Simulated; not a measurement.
# Zn4O8Se2, r2SCAN: a self-consistent calculation at fixed positions

Program: an electronic-structure code (development build), plane waves with its own PAW datasets. The cell is a known structure type with other elements put in, at an estimated volume. It was generated, and needn't be a real material.

## Input

Lengths are in Å, energies in eV and positions fractional. Keys for the starting density, mixing and convergence are left out.

```yaml
crystal:
  lattice:
    - [-5.680215, 0.0, 0.0]
    - [2.840108, 0.0, 5.003071]
    - [2.840108, 6.177112, 0.0]
  atoms:
    - { symbol: Zn, position: [0.45, 0.9, 0.25] }
    - { symbol: Zn, position: [0.8, 0.6, 0.25] }
    - { symbol: Zn, position: [0.55, 0.1, 0.75] }
    - { symbol: Zn, position: [0.2, 0.4, 0.75] }
    - { symbol: O, position: [0.288, 0.416, 0.116] }
    - { symbol: O, position: [0.128, 0.416, 0.384] }
    - { symbol: O, position: [0.256, 0.084, 0.384] }
    - { symbol: O, position: [0.828, 0.084, 0.116] }
    - { symbol: O, position: [0.712, 0.584, 0.884] }
    - { symbol: O, position: [0.872, 0.584, 0.616] }
    - { symbol: O, position: [0.744, 0.916, 0.616] }
    - { symbol: O, position: [0.172, 0.916, 0.884] }
    - { symbol: Se, position: [0.125, 0.25, 0.25] }
    - { symbol: Se, position: [0.875, 0.75, 0.75] }
kpoints:
  mp_grid: { grid: [4, 4, 3], shift: [0.0, 0.0, 0.5] }
magnetization:
  spin_polarized: false
scf:
  occupations: { method: fermi_dirac }
  lower_state_search: "off"
hamiltonian:
  pseudopotentials: { kind: paw }
  xc: r2scan
basis:
  ecutwfc: 500
```

## Result

- Free energy: -28780.0865 eV per cell, -2055.7205 eV per atom (its zero depends on the PAW datasets)
- Energy extrapolated to zero smearing: -28779.9998 eV per cell
- Valence electrons: 128
- k-points at the start of the run: 17
- Spin: not polarised

Electrons near each atom are the smooth valence density's integral over a sphere (radii in Å: Zn 1.40, O 0.95, Se 1.40). The spheres may overlap, only waves up to 11 Å⁻¹ are summed, and the values aren't ionic charges.

| Atom | Electrons |
|---|---|
| Zn 1 | 10.85 |
| Zn 2 | 10.85 |
| Zn 3 | 10.85 |
| Zn 4 | 10.85 |
| O 5 | 6.24 |
| O 6 | 6.24 |
| O 7 | 6.24 |
| O 8 | 6.24 |
| O 9 | 6.24 |
| O 10 | 6.24 |
| O 11 | 6.24 |
| O 12 | 6.24 |
| Se 13 | 22.61 |
| Se 14 | 22.61 |

Long-wave Fourier components of the smooth valence density, as its integral over the cell times exp(-iG·r), in electrons:

| h k l | d, Å | Re | Im |
|---|---|---|---|
| 1 0 0 | 4.587 | 14.9 | 0.00 |
| 1 0 -1 | 4.587 | 14.9 | 0.00 |
| 1 -1 0 | 4.587 | 14.9 | 0.00 |
| 1 -1 -1 | 4.587 | -14.9 | 0.00 |
| 0 1 -1 | 3.888 | 15.5 | 0.00 |
| 0 1 1 | 3.888 | -15.5 | 0.00 |
| 1 0 -2 | 3.163 | -18.4 | 0.00 |
| 1 -1 -2 | 3.163 | -18.4 | 0.00 |
| 1 -1 1 | 3.163 | 18.4 | 0.00 |
| 1 0 1 | 3.163 | -18.4 | 0.00 |
| 0 0 2 | 3.089 | -51.5 | 0.00 |
| 1 1 0 | 2.801 | -45.0 | 0.00 |
| 1 1 -1 | 2.801 | 45.0 | 0.00 |
| 1 -2 0 | 2.801 | -45.0 | 0.00 |

This state isn't known to be the ground state.
